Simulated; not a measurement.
# B4Sm2, PBE: a self-consistent calculation at fixed positions

Program: an electronic-structure code (development build), plane waves with its own PAW datasets. The cell is a known structure type with other elements put in, then strained and with its atoms displaced. It was generated, and needn't be a real material.

## Input

Lengths are in Å, energies in eV and positions fractional. Keys for the starting density, mixing and convergence are left out.

```yaml
crystal:
  lattice:
    - [-0.05056, 3.610713, 0.018609]
    - [3.633443, -0.05056, -0.028452]
    - [1.838382, 1.749375, -6.020666]
  atoms:
    - { symbol: B, position: [0.398526, 0.408767, 0.181014] }
    - { symbol: B, position: [0.154603, 0.663849, 0.639948] }
    - { symbol: B, position: [0.317534, 0.805161, 0.370595] }
    - { symbol: B, position: [0.601664, 0.579304, 0.829728] }
    - { symbol: Sm, position: [0.030304, 0.997898, 0.979549] }
    - { symbol: Sm, position: [0.723836, 0.303837, 0.495863] }
kpoints:
  mp_grid: { grid: [5, 5, 3], shift: [0.5, 0.5, 0.0] }
magnetization:
  spin_polarized: false
scf:
  occupations: { method: fermi_dirac }
  lower_state_search: "off"
hamiltonian:
  pseudopotentials: { kind: paw }
  xc: pbe
basis:
  ecutwfc: 420
```

## Result

- Free energy: -17104.6446 eV per cell, -2850.7741 eV per atom (its zero depends on the PAW datasets)
- Energy extrapolated to zero smearing: -17104.0054 eV per cell
- Valence electrons: 44
- k-points at the start of the run: 38
- Spin: not polarised

Electrons near each atom are the smooth valence density's integral over a sphere (radii in Å: B 1.15, Sm 1.40). The spheres may overlap, only waves up to 11 Å⁻¹ are summed, and the values aren't ionic charges.

| Atom | Electrons |
|---|---|
| B 1 | 2.61 |
| B 2 | 3.01 |
| B 3 | 2.96 |
| B 4 | 2.67 |
| Sm 5 | 13.82 |
| Sm 6 | 13.98 |

Long-wave Fourier components of the smooth valence density, as its integral over the cell times exp(-iG·r), in electrons:

| h k l | d, Å | Re | Im |
|---|---|---|---|
| 0 0 1 | 6.015 | -1.22 | 1.41 |
| 0 1 1 | 3.492 | 10.3 | 7.67 |
| 1 0 0 | 3.467 | 5.64 | 4.94 |
| 0 1 0 | 3.462 | 3.34 | -6.25 |
| 1 0 1 | 3.448 | 8.51 | -6.98 |
| 0 0 2 | 3.007 | 15.1 | 2.83 |
| 0 1 2 | 2.713 | 5.46 | -4.48 |
| 1 0 -1 | 2.696 | 8.69 | -9.44 |
| 0 1 -1 | 2.672 | 10.5 | 5.54 |
| 1 0 2 | 2.670 | 5.93 | 6.90 |
| 1 -1 0 | 2.597 | 0.65 | -5.03 |
| 1 1 1 | 2.525 | -0.01 | 0.39 |
| 1 -1 -1 | 2.400 | 13.9 | 0.89 |
| 1 -1 1 | 2.368 | 14.3 | 2.65 |

This state isn't known to be the ground state.
